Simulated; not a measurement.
# Mg2Na2Sb2, PBEsol: a self-consistent calculation at fixed positions

Program: an electronic-structure code (development build), plane waves with its own PAW datasets. The cell matches entry 9008323 of the Crystallography Open Database, at 0.999 times its volume per atom.

## Input

Lengths are in Å, energies in eV and positions fractional. Keys for the starting density, mixing and convergence are left out.

```yaml
crystal:
  lattice:
    - [4.651963, 0.0, 0.0]
    - [0.0, 4.651963, 0.0]
    - [0.0, 0.0, 7.638298]
  atoms:
    - { symbol: Mg, position: [0.0, 0.0, 0.0] }
    - { symbol: Mg, position: [0.5, 0.5, 0.0] }
    - { symbol: Na, position: [0.5, 0.0, 0.63839] }
    - { symbol: Na, position: [0.0, 0.5, 0.36161] }
    - { symbol: Sb, position: [0.5, 0.0, 0.22429] }
    - { symbol: Sb, position: [0.0, 0.5, 0.77571] }
kpoints:
  mp_grid: { grid: [4, 4, 3], shift: [0.0, 0.0, 0.0] }
magnetization:
  spin_polarized: false
scf:
  occupations: { method: fermi_dirac }
  lower_state_search: "off"
hamiltonian:
  pseudopotentials: { kind: paw }
  xc: pbesol
basis:
  ecutwfc: 420
```

## Result

- Free energy: -19595.0184 eV per cell, -3265.8364 eV per atom (its zero depends on the PAW datasets)
- Energy extrapolated to zero smearing: -19595.0177 eV per cell
- Valence electrons: 68
- k-points at the start of the run: 12
- Spin: not polarised

Electrons near each atom are the smooth valence density's integral over a sphere (radii in Å: Mg 1.40, Na 1.40, Sb 1.40). The spheres may overlap, only waves up to 11 Å⁻¹ are summed, and the values aren't ionic charges.

| Atom | Electrons |
|---|---|
| Mg 1 | 8.92 |
| Mg 2 | 8.92 |
| Na 3 | 8.20 |
| Na 4 | 8.20 |
| Sb 5 | 13.23 |
| Sb 6 | 13.23 |

Long-wave Fourier components of the smooth valence density, as its integral over the cell times exp(-iG·r), in electrons:

| h k l | d, Å | Re | Im |
|---|---|---|---|
| 0 0 1 | 7.638 | 12.1 | 0.00 |
| 0 1 1 | 3.973 | 0.00 | -10.4 |
| 0 1 -1 | 3.973 | 0.00 | 10.4 |
| 1 0 1 | 3.973 | 0.00 | 10.4 |
| 1 0 -1 | 3.973 | 0.00 | -10.4 |
| 0 0 2 | 3.819 | -7.08 | 0.00 |
| 1 1 0 | 3.289 | -18.2 | 0.00 |
| 1 -1 0 | 3.289 | -18.2 | 0.00 |
| 1 1 1 | 3.021 | 19.9 | 0.00 |
| 1 1 -1 | 3.021 | 19.9 | 0.00 |
| 1 -1 1 | 3.021 | 19.9 | 0.00 |
| 1 -1 -1 | 3.021 | 19.9 | 0.00 |
| 0 1 2 | 2.952 | 0.00 | -18.6 |
| 0 1 -2 | 2.952 | 0.00 | 18.6 |

This state isn't known to be the ground state.
